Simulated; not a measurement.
# Au4Ho2, PBE: a self-consistent calculation at fixed positions

Program: an electronic-structure code (development build), plane waves with its own PAW datasets. The cell matches entry 1510419 of the Crystallography Open Database, at 0.994 times its volume per atom.

## Input

Lengths are in Å, energies in eV and positions fractional. Keys for the starting density, mixing and convergence are left out.

```yaml
crystal:
  lattice:
    - [-3.66994819, 3.66994819, 8.92285472]
    - [1.83497409, -1.83497409, 4.46142736]
    - [1.83497409, 1.83497409, -4.46142736]
  atoms:
    - { symbol: Au, position: [0.1665, 0.333, 0.0] }
    - { symbol: Au, position: [0.6665, 0.333, 0.0] }
    - { symbol: Au, position: [0.3335, 0.667, 0.0] }
    - { symbol: Au, position: [0.8335, 0.667, 0.0] }
    - { symbol: Ho, position: [0.0, 0.0, 0.0], spin: 4.0 }
    - { symbol: Ho, position: [0.5, 0.0, 0.0], spin: -4.0 }
kpoints:
  mp_grid: { grid: [3, 5, 7], shift: [0.5, 0.5, 0.0] }
magnetization:
  spin_polarized: true
scf:
  occupations: { method: fermi_dirac }
hamiltonian:
  pseudopotentials: { kind: paw }
  xc: pbe
basis:
  ecutwfc: 420
```

## Result

- Free energy: -75240.6418 eV per cell, -12540.1070 eV per atom (its zero depends on the PAW datasets)
- Energy extrapolated to zero smearing: -75240.5349 eV per cell
- Valence electrons: 118
- k-points at the start of the run: 53
- Spin: collinear
- Total spin moment of the cell: about 0.0 μB

Electrons near each atom are the smooth valence density's integral over a sphere (radii in Å: Au 1.40, Ho 1.40). The spheres may overlap, only waves up to 11 Å⁻¹ are summed, and the values aren't ionic charges. The spin moments are the program's own, from other spheres that don't overlap.

| Atom | Electrons | Spin moment, μB |
|---|---|---|
| Au 1 | 17.91 | 0.00 |
| Au 2 | 17.91 | 0.00 |
| Au 3 | 17.91 | 0.00 |
| Au 4 | 17.91 | 0.00 |
| Ho 5 | 18.97 | 3.65 |
| Ho 6 | 18.97 | -3.65 |

Long-wave Fourier components of the smooth valence density, as its integral over the cell times exp(-iG·r), in electrons:

| h k l | d, Å | Re | Im |
|---|---|---|---|
| 2 1 -1 | 4.461 | 2.96 | 0.00 |
| 2 0 0 | 3.394 | 3.38 | 0.00 |
| 0 1 -1 | 3.394 | 3.38 | 0.00 |
| 0 1 0 | 3.394 | 3.37 | 0.00 |
| 2 0 -1 | 3.394 | 3.37 | 0.00 |
| 0 0 1 | 2.595 | 64.7 | 0.00 |
| 2 -1 0 | 2.595 | 64.7 | 0.00 |
| 4 1 -1 | 2.311 | 56.8 | 0.00 |
| 2 2 -2 | 2.311 | 56.8 | 0.00 |
| 2 2 -1 | 2.311 | 56.8 | 0.00 |
| 4 1 -2 | 2.311 | 56.8 | 0.00 |
| 2 1 0 | 2.243 | 4.41 | 0.00 |
| 4 0 -1 | 2.243 | 4.41 | 0.00 |
| 0 2 -1 | 2.243 | 4.41 | 0.00 |

This state isn't known to be the ground state. An open f shell has many self-consistent states, and a run often ends in a higher one.
